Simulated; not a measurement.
# Al2Te4Cd, r2SCAN: a self-consistent calculation at fixed positions

Program: an electronic-structure code (development build), plane waves with its own PAW datasets. The cell is a crystal's, with a point defect. It was generated, and needn't be a real material.

## Input

Lengths are in Å, energies in eV and positions fractional. Keys for the starting density, mixing and convergence are left out.

```yaml
crystal:
  lattice:
    - [-0.014551, 6.103179, 0.046498]
    - [6.18912, -0.014551, -0.01749]
    - [3.105048, 2.997089, -6.145743]
  atoms:
    - { symbol: Al, position: [0.402616, 0.367018, 0.747326] }
    - { symbol: Te, position: [0.615705, 0.107617, 0.239575] }
    - { symbol: Te, position: [0.887514, 0.867177, 0.744729] }
    - { symbol: Te, position: [0.142588, 0.626864, 0.225204] }
    - { symbol: Cd, position: [0.993988, 0.031096, 0.017648] }
    - { symbol: Al, position: [0.74791, 0.226002, 0.530861] }
    - { symbol: Te, position: [0.482865, 0.478077, 0.017437] }
kpoints:
  mp_grid: { grid: [3, 3, 3], shift: [0.0, 0.0, 0.5] }
magnetization:
  spin_polarized: false
scf:
  occupations: { method: gaussian, width: 0.012 }
  lower_state_search: "off"
hamiltonian:
  pseudopotentials: { kind: paw }
  xc: r2scan
basis:
  ecutwfc: 500
```

## Result

- Free energy: -37324.9971 eV per cell, -5332.1424 eV per atom (its zero depends on the PAW datasets)
- Energy extrapolated to zero smearing: -37324.9969 eV per cell
- Valence electrons: 90
- k-points at the start of the run: 14
- Spin: not polarised

Electrons near each atom are the smooth valence density's integral over a sphere (radii in Å: Al 1.40, Te 1.40, Cd 1.40). The spheres may overlap, only waves up to 11 Å⁻¹ are summed, and the values aren't ionic charges.

| Atom | Electrons |
|---|---|
| Al 1 | 1.95 |
| Te 2 | 14.30 |
| Te 3 | 14.19 |
| Te 4 | 14.25 |
| Cd 5 | 18.96 |
| Al 6 | 1.96 |
| Te 7 | 14.35 |

Long-wave Fourier components of the smooth valence density, as the integral over the cell of the density times exp(-iG·r), in electrons:

| h k l | d, Å | Re | Im |
|---|---|---|---|
| 0 0 1 | 6.160 | 32.0 | -14.7 |
| 0 1 1 | 5.543 | -4.93 | 3.32 |
| 0 1 0 | 5.518 | 13.2 | 2.77 |
| 1 0 0 | 5.502 | 11.4 | 7.04 |
| 1 0 1 | 5.436 | -4.79 | 6.13 |
| 1 -1 0 | 4.356 | 15.6 | 3.48 |
| 1 1 1 | 4.335 | 36.5 | 0.58 |
| 1 -1 -1 | 3.582 | 19.6 | -26.6 |
| 1 1 0 | 3.557 | 25.7 | 33.1 |
| 1 1 2 | 3.534 | 30.6 | -37.6 |
| 1 -1 1 | 3.532 | 26.5 | 33.1 |
| 1 0 -1 | 3.431 | 12.3 | -10.6 |
| 0 1 2 | 3.431 | -2.98 | -12.8 |
| 0 1 -1 | 3.413 | 9.55 | -8.30 |

This state isn't known to be the ground state.
